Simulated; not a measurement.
# POC2H5, r2SCAN: a self-consistent calculation at fixed positions

Program: an electronic-structure code (development build), plane waves with its own PAW datasets. The system is an isolated atom, molecule or cluster in a periodic box.

## Input

Lengths are in Å, energies in eV and positions fractional. Keys for the starting density, mixing and convergence are left out.

```yaml
crystal:
  lattice:
    - [10.938483, 0.0, 0.0]
    - [0.0, 9.903883, 0.0]
    - [0.0, 0.0, 11.790279]
  atoms:
    - { symbol: P, position: [0.351848804, 0.499728874, 0.413733311], spin: 0.0 }
    - { symbol: O, position: [0.49541152, 0.466842656, 0.455462362], spin: 0.0 }
    - { symbol: C, position: [0.508010137, 0.489651806, 0.576070846], spin: 1.0 }
    - { symbol: C, position: [0.627816883, 0.46733083, 0.613988844], spin: 1.0 }
    - { symbol: H, position: [0.363986224, 0.637896381, 0.410912016], spin: 0.0 }
    - { symbol: H, position: [0.375754999, 0.481957647, 0.302928466], spin: 0.0 }
    - { symbol: H, position: [0.479189358, 0.592813978, 0.596846319], spin: 0.0 }
    - { symbol: H, position: [0.648151196, 0.518328332, 0.697071534], spin: 0.0 }
    - { symbol: H, position: [0.646229789, 0.362103619, 0.630315523], spin: 0.0 }
kpoints:
  mp_grid: { grid: [1, 1, 1], shift: [0.0, 0.0, 0.0] }
magnetization:
  spin_polarized: true
scf:
  occupations: { method: gaussian, width: 0.0313 }
hamiltonian:
  pseudopotentials: { kind: paw }
  xc: r2scan
basis:
  ecutwfc: 500
```

## Result

- Free energy: -1907.3283 eV per cell, -211.9254 eV per atom (its zero depends on the PAW datasets)
- Energy extrapolated to zero smearing: -1907.3283 eV per cell
- Valence electrons: 24
- k-points at the start of the run: 1
- Spin: collinear, with every site's spin moment under 0.01 μB

Electrons near each atom are the smooth valence density's integral over a sphere (radii in Å: P 1.39, O 0.95, C 1.06, H 0.66). The spheres may overlap, only waves up to 11 Å⁻¹ are summed, and the values aren't ionic charges.

| Atom | Electrons |
|---|---|
| P 1 | 5.64 |
| O 2 | 5.88 |
| C 3 | 4.50 |
| C 4 | 4.42 |
| H 5 | 0.80 |
| H 6 | 0.82 |
| H 7 | 0.87 |
| H 8 | 0.84 |
| H 9 | 0.87 |

Long-wave Fourier components of the smooth valence density, as its integral over the cell times exp(-iG·r), in electrons:

| h k l | d, Å | Re | Im |
|---|---|---|---|
| 0 0 1 | 11.790 | -19.0 | 0.99 |
| 1 0 0 | 10.938 | -18.5 | -0.85 |
| 0 1 0 | 9.904 | -21.7 | -1.80 |
| 1 0 1 | 8.019 | 9.20 | 0.12 |
| 1 0 -1 | 8.019 | 20.7 | 2.00 |
| 0 1 1 | 7.583 | 17.8 | 0.59 |
| 0 1 -1 | 7.583 | 16.5 | 2.32 |
| 1 1 0 | 7.342 | 18.3 | 2.13 |
| 1 -1 0 | 7.342 | 15.4 | -0.74 |
| 1 1 1 | 6.232 | -9.96 | -0.78 |
| 1 1 -1 | 6.232 | -19.6 | -3.41 |
| 1 -1 1 | 6.232 | -7.16 | 0.68 |
| 1 -1 -1 | 6.232 | -17.9 | 0.00 |
| 0 0 2 | 5.895 | 8.27 | -0.78 |

This state isn't known to be the ground state.
